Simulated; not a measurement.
# K4H4O4, PBE: a self-consistent calculation at fixed positions

Program: an electronic-structure code (development build), plane waves with its own PAW datasets. The cell matches entry 1538672 of the Crystallography Open Database, at 1.006 times its volume per atom.

## Input

Lengths are in Å, energies in eV and positions fractional. Keys for the starting density, mixing and convergence are left out.

```yaml
crystal:
  lattice:
    - [5.914691, 0.0, 0.0]
    - [0.0, 3.949807, 0.0]
    - [-2.691941, 0.0, 7.253908]
  atoms:
    - { symbol: K, position: [0.764, 0.257, 0.059] }
    - { symbol: K, position: [0.736, 0.757, 0.441] }
    - { symbol: K, position: [0.236, 0.743, 0.941] }
    - { symbol: K, position: [0.264, 0.243, 0.559] }
    - { symbol: H, position: [0.306, 0.139, 0.237] }
    - { symbol: H, position: [0.194, 0.639, 0.263] }
    - { symbol: H, position: [0.694, 0.861, 0.763] }
    - { symbol: H, position: [0.806, 0.361, 0.737] }
    - { symbol: O, position: [0.445, 0.264, 0.211] }
    - { symbol: O, position: [0.055, 0.764, 0.289] }
    - { symbol: O, position: [0.555, 0.736, 0.789] }
    - { symbol: O, position: [0.945, 0.236, 0.711] }
kpoints:
  mp_grid: { grid: [3, 5, 3], shift: [0.5, 0.5, 0.0] }
magnetization:
  spin_polarized: false
scf:
  occupations: { method: fermi_dirac }
  lower_state_search: "off"
hamiltonian:
  pseudopotentials: { kind: paw }
  xc: pbe
basis:
  ecutwfc: 420
```

## Result

- Free energy: -8489.9698 eV per cell, -707.4975 eV per atom (its zero depends on the PAW datasets)
- Energy extrapolated to zero smearing: -8489.9698 eV per cell
- Valence electrons: 64
- k-points at the start of the run: 15
- Spin: not polarised

Electrons near each atom are the smooth valence density's integral over a sphere (radii in Å: K 1.40, H 0.66, O 0.95). The spheres may overlap, only waves up to 11 Å⁻¹ are summed, and the values aren't ionic charges.

| Atom | Electrons |
|---|---|
| K 1 | 7.89 |
| K 2 | 7.89 |
| K 3 | 7.89 |
| K 4 | 7.89 |
| H 5 | 0.91 |
| H 6 | 0.91 |
| H 7 | 0.91 |
| H 8 | 0.91 |
| O 9 | 5.73 |
| O 10 | 5.73 |
| O 11 | 5.73 |
| O 12 | 5.73 |

Long-wave Fourier components of the smooth valence density, as its integral over the cell times exp(-iG·r), in electrons:

| h k l | d, Å | Re | Im |
|---|---|---|---|
| 1 0 -1 | 5.405 | -2.95 | 0.00 |
| 1 0 1 | 3.812 | -3.31 | 0.00 |
| 0 0 2 | 3.627 | -3.03 | 0.00 |
| 0 1 1 | 3.469 | -1.19 | 0.00 |
| 0 1 -1 | 3.469 | -1.19 | 0.00 |
| 1 1 0 | 3.217 | 0.95 | 0.00 |
| 1 -1 0 | 3.217 | 0.95 | 0.00 |
| 1 1 -1 | 3.189 | 0.81 | 0.00 |
| 1 -1 -1 | 3.189 | -0.81 | 0.00 |
| 2 0 0 | 2.773 | -6.60 | 0.00 |
| 1 1 1 | 2.743 | 31.2 | 0.00 |
| 1 -1 1 | 2.743 | -31.2 | 0.00 |
| 2 0 -2 | 2.703 | -31.2 | 0.00 |
| 1 1 -2 | 2.692 | -0.40 | 0.00 |

This state isn't known to be the ground state.
